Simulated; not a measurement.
# Ga4Se8Tl4, PBE: a self-consistent calculation at fixed positions

Program: an electronic-structure code (development build), plane waves with its own PAW datasets. The cell is a slab in vacuum. It was generated, and needn't be a real material.

## Input

Lengths are in Å, energies in eV and positions fractional. Keys for the starting density, mixing and convergence are left out.

```yaml
crystal:
  lattice:
    - [12.238611, 0.0, 0.0]
    - [3.070902, 8.283477, 0.0]
    - [0.0, 0.0, 19.02504834]
  atoms:
    - { symbol: Ga, position: [0.612078, 0.583281, 0.44786215] }
    - { symbol: Ga, position: [0.38632, 0.419941, 0.55172119] }
    - { symbol: Ga, position: [0.886765, 0.185767, 0.45069059] }
    - { symbol: Ga, position: [0.112591, 0.813296, 0.55234811] }
    - { symbol: Se, position: [0.11383, 0.605782, 0.44704952] }
    - { symbol: Se, position: [0.881336, 0.398541, 0.55322058] }
    - { symbol: Tl, position: [0.641774, 0.05051, 0.44895025] }
    - { symbol: Tl, position: [0.357405, 0.944194, 0.55032768] }
    - { symbol: Se, position: [0.398365, 0.656615, 0.44677942] }
    - { symbol: Se, position: [0.604671, 0.346552, 0.54902396] }
    - { symbol: Tl, position: [0.861853, 0.684327, 0.44840543] }
    - { symbol: Tl, position: [0.140699, 0.315675, 0.55311622] }
    - { symbol: Se, position: [0.395155, 0.208918, 0.44989178] }
    - { symbol: Se, position: [0.61044, 0.792229, 0.55062234] }
    - { symbol: Se, position: [0.101129, 0.068226, 0.44765419] }
    - { symbol: Se, position: [0.898293, 0.938868, 0.55297657] }
kpoints:
  mp_grid: { grid: [2, 2, 1], shift: [0.0, 0.5, 0.0] }
magnetization:
  spin_polarized: false
scf:
  occupations: { method: gaussian, width: 0.2634 }
  lower_state_search: "off"
hamiltonian:
  pseudopotentials: { kind: paw }
  xc: pbe
efield:
  axis: 3
  dipole_correction: true
basis:
  ecutwfc: 420
```

## Result

- Free energy: -104659.4597 eV per cell, -6541.2162 eV per atom (its zero depends on the PAW datasets)
- Energy extrapolated to zero smearing: -104659.1187 eV per cell
- Valence electrons: 232
- k-points at the start of the run: 2
- Spin: not polarised

Electrons near each atom are the smooth valence density's integral over a sphere (radii in Å: Ga 1.40, Se 1.40, Tl 1.40). The spheres may overlap, only waves up to 11 Å⁻¹ are summed, and the values aren't ionic charges.

| Atom | Electrons |
|---|---|
| Ga 1 | 11.69 |
| Ga 2 | 11.67 |
| Ga 3 | 11.68 |
| Ga 4 | 11.67 |
| Se 5 | 14.76 |
| Se 6 | 14.75 |
| Tl 7 | 11.17 |
| Tl 8 | 11.16 |
| Se 9 | 14.81 |
| Se 10 | 14.79 |
| Tl 11 | 11.15 |
| Tl 12 | 11.15 |
| Se 13 | 14.79 |
| Se 14 | 14.78 |
| Se 15 | 14.82 |
| Se 16 | 14.82 |

Long-wave Fourier components of the smooth valence density, as the integral over the cell of the density times exp(-iG·r), in electrons:

| h k l | d, Å | Re | Im |
|---|---|---|---|
| 0 0 1 | 19.025 | -217 | -0.01 |
| 1 0 0 | 11.475 | -0.55 | 0.82 |
| 1 0 1 | 9.826 | -2.00 | -0.20 |
| 1 0 -1 | 9.826 | 3.46 | -1.56 |
| 0 0 2 | 9.512 | 175 | 0.01 |
| 0 1 0 | 8.284 | -4.39 | 0.47 |
| 1 1 0 | 8.205 | 13.5 | -0.26 |
| 0 1 1 | 7.595 | 6.32 | -0.15 |
| 0 1 -1 | 7.595 | 1.88 | -0.42 |
| 1 1 1 | 7.534 | -10.8 | 0.23 |
| 1 1 -1 | 7.534 | -14.8 | 0.24 |
| 1 0 2 | 7.324 | 4.02 | -0.08 |
| 1 0 -2 | 7.324 | -6.42 | 2.16 |
| 0 0 3 | 6.342 | -116 | -0.02 |

This state isn't known to be the ground state.
